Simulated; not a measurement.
# SeF4, PBE: a self-consistent calculation at fixed positions

Program: an electronic-structure code (development build), plane waves with its own PAW datasets. The system is an isolated atom, molecule or cluster in a periodic box.

## Input

Lengths are in Å, energies in eV and positions fractional. Keys for the starting density, mixing and convergence are left out.

```yaml
crystal:
  lattice:
    - [13.772262, 0.0, 0.0]
    - [0.0, 13.772262, 0.0]
    - [0.0, 0.0, 13.772262]
  atoms:
    - { symbol: Se, position: [0.5, 0.5, 0.5] }
    - { symbol: F, position: [0.572676246, 0.572676246, 0.572676246] }
    - { symbol: F, position: [0.572676246, 0.427323754, 0.427323754] }
    - { symbol: F, position: [0.427323754, 0.572676246, 0.427323754] }
    - { symbol: F, position: [0.427323754, 0.427323754, 0.572676246] }
kpoints:
  mp_grid: { grid: [1, 1, 1], shift: [0.0, 0.0, 0.0] }
magnetization:
  spin_polarized: false
scf:
  occupations: { method: fermi_dirac }
  lower_state_search: "off"
hamiltonian:
  pseudopotentials: { kind: paw }
  xc: pbe
basis:
  ecutwfc: 420
```

## Result

- Free energy: -8697.9185 eV per cell, -1739.5837 eV per atom (its zero depends on the PAW datasets)
- Energy extrapolated to zero smearing: -8697.9185 eV per cell
- Valence electrons: 44
- k-points at the start of the run: 1
- Spin: not polarised

Electrons near each atom are the smooth valence density's integral over a sphere (radii in Å: Se 1.40, F 0.96). The spheres may overlap, only waves up to 11 Å⁻¹ are summed, and the values aren't ionic charges.

| Atom | Electrons |
|---|---|
| Se 1 | 17.00 |
| F 2 | 6.73 |
| F 3 | 6.73 |
| F 4 | 6.73 |
| F 5 | 6.73 |

Long-wave Fourier components of the smooth valence density, as its integral over the cell times exp(-iG·r), in electrons:

| h k l | d, Å | Re | Im |
|---|---|---|---|
| 0 0 1 | 13.772 | -40.4 | 0.00 |
| 0 1 0 | 13.772 | -40.4 | 0.00 |
| 1 0 0 | 13.772 | -40.4 | 0.00 |
| 0 1 1 | 9.739 | 37.1 | 0.00 |
| 0 1 -1 | 9.739 | 37.1 | 0.00 |
| 1 0 1 | 9.739 | 37.1 | 0.00 |
| 1 0 -1 | 9.739 | 37.1 | 0.00 |
| 1 1 0 | 9.739 | 37.1 | 0.00 |
| 1 -1 0 | 9.739 | 37.1 | 0.00 |
| 1 1 1 | 7.951 | -34.2 | -2.38 |
| 1 1 -1 | 7.951 | -34.2 | 2.38 |
| 1 -1 1 | 7.951 | -34.2 | 2.38 |
| 1 -1 -1 | 7.951 | -34.2 | -2.38 |
| 0 0 2 | 6.886 | 30.6 | 0.00 |

This state isn't known to be the ground state.
